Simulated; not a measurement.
# Sb2I6Br, r2SCAN: a self-consistent calculation at fixed positions

Program: an electronic-structure code (development build), plane waves with its own PAW datasets. The cell is a crystal's, with a point defect. It was generated, and needn't be a real material.

## Input

Lengths are in Å, energies in eV and positions fractional. Keys for the starting density, mixing and convergence are left out.

```yaml
crystal:
  lattice:
    - [3.846842, 6.752091, 0.055286]
    - [-3.703752, 6.669477, -0.037271]
    - [0.038508, -4.464169, 6.768162]
  atoms:
    - { symbol: Sb, position: [0.1961, 0.174533, 0.545725] }
    - { symbol: Sb, position: [0.845447, 0.804868, 0.460902] }
    - { symbol: I, position: [0.413744, 0.066512, 0.247998] }
    - { symbol: I, position: [0.761417, 0.424473, 0.269427] }
    - { symbol: I, position: [0.079286, 0.72445, 0.231156] }
    - { symbol: I, position: [0.557548, 0.899775, 0.739088] }
    - { symbol: I, position: [0.272, 0.562061, 0.765134] }
    - { symbol: I, position: [0.893046, 0.262965, 0.747783] }
    - { symbol: Br, position: [0.108714, 0.932852, 0.032787] }
kpoints:
  mp_grid: { grid: [3, 3, 3], shift: [0.0, 0.0, 0.0] }
magnetization:
  spin_polarized: true
scf:
  occupations: { method: cold, width: 0.0339 }
hamiltonian:
  pseudopotentials: { kind: paw }
  xc: r2scan
total_charge: -1
basis:
  ecutwfc: 500
```

## Result

- Free energy: -60952.2484 eV per cell, -6772.4720 eV per atom (its zero depends on the PAW datasets)
- Energy extrapolated to zero smearing: -60952.2484 eV per cell
- Valence electrons: 140
- k-points at the start of the run: 14
- Spin: collinear, with every site's spin moment under 0.01 μB

Electrons near each atom are the smooth valence density's integral over a sphere (radii in Å: Sb 1.40, I 1.40, Br 1.40). The spheres may overlap, only waves up to 11 Å⁻¹ are summed, and the values aren't ionic charges.

| Atom | Electrons |
|---|---|
| Sb 1 | 12.92 |
| Sb 2 | 12.94 |
| I 3 | 15.15 |
| I 4 | 15.13 |
| I 5 | 15.12 |
| I 6 | 15.13 |
| I 7 | 15.15 |
| I 8 | 15.10 |
| Br 9 | 6.33 |

Long-wave Fourier components of the smooth valence density, as its integral over the cell times exp(-iG·r), in electrons:

| h k l | d, Å | Re | Im |
|---|---|---|---|
| 0 0 1 | 6.773 | -19.2 | -0.54 |
| 1 1 -1 | 6.367 | 15.6 | -1.37 |
| 1 0 0 | 6.355 | 13.1 | -5.18 |
| 0 1 0 | 6.170 | 10.4 | 4.35 |
| 1 1 0 | 5.605 | -12.9 | -5.11 |
| 0 1 -1 | 5.538 | -13.7 | 5.29 |
| 1 0 -1 | 5.500 | -9.87 | 0.21 |
| 1 0 1 | 4.080 | 0.22 | -11.3 |
| 1 1 -2 | 4.045 | 0.62 | 1.88 |
| 0 1 1 | 3.968 | 2.63 | 2.10 |
| 2 1 -1 | 3.885 | -8.42 | -9.71 |
| 1 2 -1 | 3.812 | -11.9 | -3.64 |
| 1 -1 0 | 3.774 | -16.1 | -6.67 |
| 0 1 -2 | 3.480 | 17.9 | 8.95 |

This state isn't known to be the ground state.
